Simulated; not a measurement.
# EuCl2, r2SCAN +U with spin-orbit coupling: a self-consistent calculation at fixed positions

Program: an electronic-structure code (development build), plane waves with its own PAW datasets. The cell is a known structure type with other elements put in, at an estimated volume. It was generated, and needn't be a real material.

## Input

Lengths are in Å, energies in eV and positions fractional. Keys for the starting density, mixing and convergence are left out.

```yaml
crystal:
  lattice:
    - [0.0, 3.48987091, 3.48987091]
    - [3.48987091, 0.0, 3.48987091]
    - [3.48987091, 3.48987091, 0.0]
  atoms:
    - { symbol: Eu, position: [0.0, 0.0, 0.0] }
    - { symbol: Cl, position: [0.25, 0.25, 0.25] }
    - { symbol: Cl, position: [0.75, 0.75, 0.75] }
kpoints:
  mp_grid: { grid: [5, 5, 5], shift: [0.0, 0.0, 0.0] }
magnetization:
  noncollinear: true
  spin_orbit: true
scf:
  occupations: { method: fermi_dirac, width: 0.0387 }
hamiltonian:
  pseudopotentials: { kind: paw_fr }
  xc: r2scan
  hubbard:
    projectors: all-electron-ortho-atomic
    sites: [{ species: Eu, l: f, u_eff: 5.89 }]
basis:
  ecutwfc: 500
```

## Result

- Free energy: -10927.3063 eV per cell, -3642.4354 eV per atom (its zero depends on the PAW datasets)
- Energy extrapolated to zero smearing: -10927.2813 eV per cell
- Valence electrons: 31
- k-points at the start of the run: 63 (the crystal's symmetry wasn't imposed)
- Spin: spinor wavefunctions, with every site's spin moment under 0.01 μB

Electrons near each atom are the smooth valence density's integral over a sphere (radii in Å: Eu 1.40, Cl 1.28). The spheres may overlap, only waves up to 11 Å⁻¹ are summed, and the values aren't ionic charges.

| Atom | Electrons |
|---|---|
| Eu 1 | 14.73 |
| Cl 2 | 6.27 |
| Cl 3 | 6.27 |

Eigenvalues of the Hubbard occupation matrices (spin and orbital together):

- Eu 1 4f: 0.00 0.00 0.00 0.00 0.01 0.01 0.48 0.48 1.00 1.00 1.00 1.00 1.00 1.00

Long-wave Fourier components of the smooth valence density, as the integral over the cell of the density times exp(-iG·r), in electrons:

| h k l | d, Å | Re | Im |
|---|---|---|---|
| 0 0 1 | 4.030 | 12.0 | 0.00 |
| 0 1 0 | 4.030 | 12.0 | 0.00 |
| 1 0 0 | 4.030 | 12.0 | 0.00 |
| 1 1 1 | 4.030 | 12.0 | 0.00 |
| 0 1 1 | 3.490 | 2.39 | 0.00 |
| 1 0 1 | 3.490 | 2.39 | 0.00 |
| 1 1 0 | 3.490 | 2.39 | 0.00 |
| 1 2 1 | 2.468 | 13.1 | 0.00 |
| 2 1 1 | 2.468 | 13.1 | 0.00 |
| 0 1 -1 | 2.468 | 13.1 | 0.00 |
| 1 0 -1 | 2.468 | 13.1 | 0.00 |
| 1 1 2 | 2.468 | 13.1 | 0.00 |
| 1 -1 0 | 2.468 | 13.1 | 0.00 |
| 0 1 2 | 2.104 | 6.57 | 0.00 |

A later search on this cell and these settings reached a state 3076 meV per atom lower, so the state above isn't the ground state.
